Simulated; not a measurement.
# Dy2N2, PBE: a self-consistent calculation at fixed positions

Program: an electronic-structure code (development build), plane waves with its own PAW datasets. The cell is strained, with displaced atoms. It was generated, and needn't be a real material.

## Input

Lengths are in Å, energies in eV and positions fractional. Keys for the starting density, mixing and convergence are left out.

```yaml
crystal:
  lattice:
    - [-2.507368, -0.087976, 2.5126]
    - [2.368038, -0.01545, 2.37327]
    - [0.072525, 5.258363, -0.103426]
  atoms:
    - { symbol: Dy, position: [0.049072, 0.048685, 0.053465], spin: 5, spin_axis: [0.01379, 0.99971, -0.01966] }
    - { symbol: Dy, position: [0.453182, 0.507115, 0.4978], spin: -5, spin_axis: [0.01379, 0.99971, -0.01966] }
    - { symbol: "N", position: [0.001775, 0.019512, 0.482928] }
    - { symbol: "N", position: [0.471949, 0.502805, 0.006794] }
kpoints:
  mp_grid: { grid: [5, 5, 4], shift: [0.0, 0.5, 0.0] }
magnetization:
  noncollinear: true
  spin_orbit: false
scf:
  occupations: { method: methfessel_paxton, width: 0.1984 }
hamiltonian:
  pseudopotentials: { kind: paw }
  xc: pbe
basis:
  ecutwfc: 420
```

## Result

- Free energy: -21983.7773 eV per cell, -5495.9443 eV per atom (its zero depends on the PAW datasets)
- Energy extrapolated to zero smearing: -21983.7781 eV per cell
- Valence electrons: 50
- k-points at the start of the run: 51
- Spin: spinor wavefunctions
- Total spin moment of the cell: about (-0.1, -10.0, 0.2) μB

Electrons near each atom are the smooth valence density's integral over a sphere (radii in Å: Dy 1.40, N 1.02). The spheres may overlap, only waves up to 11 Å⁻¹ are summed, and the values aren't ionic charges. The spin moments are the program's own, under a smooth weight round each atom that overlaps its neighbours', so an atom can show some of a neighbour's spin and they needn't add up to the total.

| Atom | Electrons | Spin moment (x, y, z), μB |
|---|---|---|
| Dy 1 | 18.03 | -0.07, -4.77, 0.09 |
| Dy 2 | 17.90 | -0.07, -4.72, 0.09 |
| N 3 | 4.83 | 0.00, -0.16, 0.00 |
| N 4 | 4.80 | 0.00, -0.18, 0.00 |

Long-wave Fourier components of the smooth valence density, as its integral over the cell times exp(-iG·r), in electrons:

| h k l | d, Å | Re | Im |
|---|---|---|---|
| 0 0 1 | 5.253 | -0.89 | -6.44 |
| 1 0 0 | 3.547 | 0.02 | -9.09 |
| 0 1 0 | 3.353 | -0.63 | -3.89 |
| 1 0 -1 | 3.008 | 17.7 | 3.49 |
| 1 0 1 | 2.876 | 14.6 | -4.41 |
| 0 1 -1 | 2.837 | 17.5 | 0.34 |
| 0 1 1 | 2.815 | 15.0 | -7.31 |
| 0 0 2 | 2.627 | 26.3 | -6.30 |
| 1 1 0 | 2.438 | 24.5 | -3.40 |
| 1 -1 0 | 2.434 | 26.1 | 4.34 |
| 1 1 -1 | 2.246 | -0.13 | -3.77 |
| 1 -1 -1 | 2.232 | -0.12 | 0.69 |
| 1 -1 1 | 2.186 | 0.06 | -6.56 |
| 1 1 1 | 2.179 | -3.66 | -9.73 |

This state isn't known to be the ground state. An open f shell has many self-consistent states, and a run often ends in a higher one.
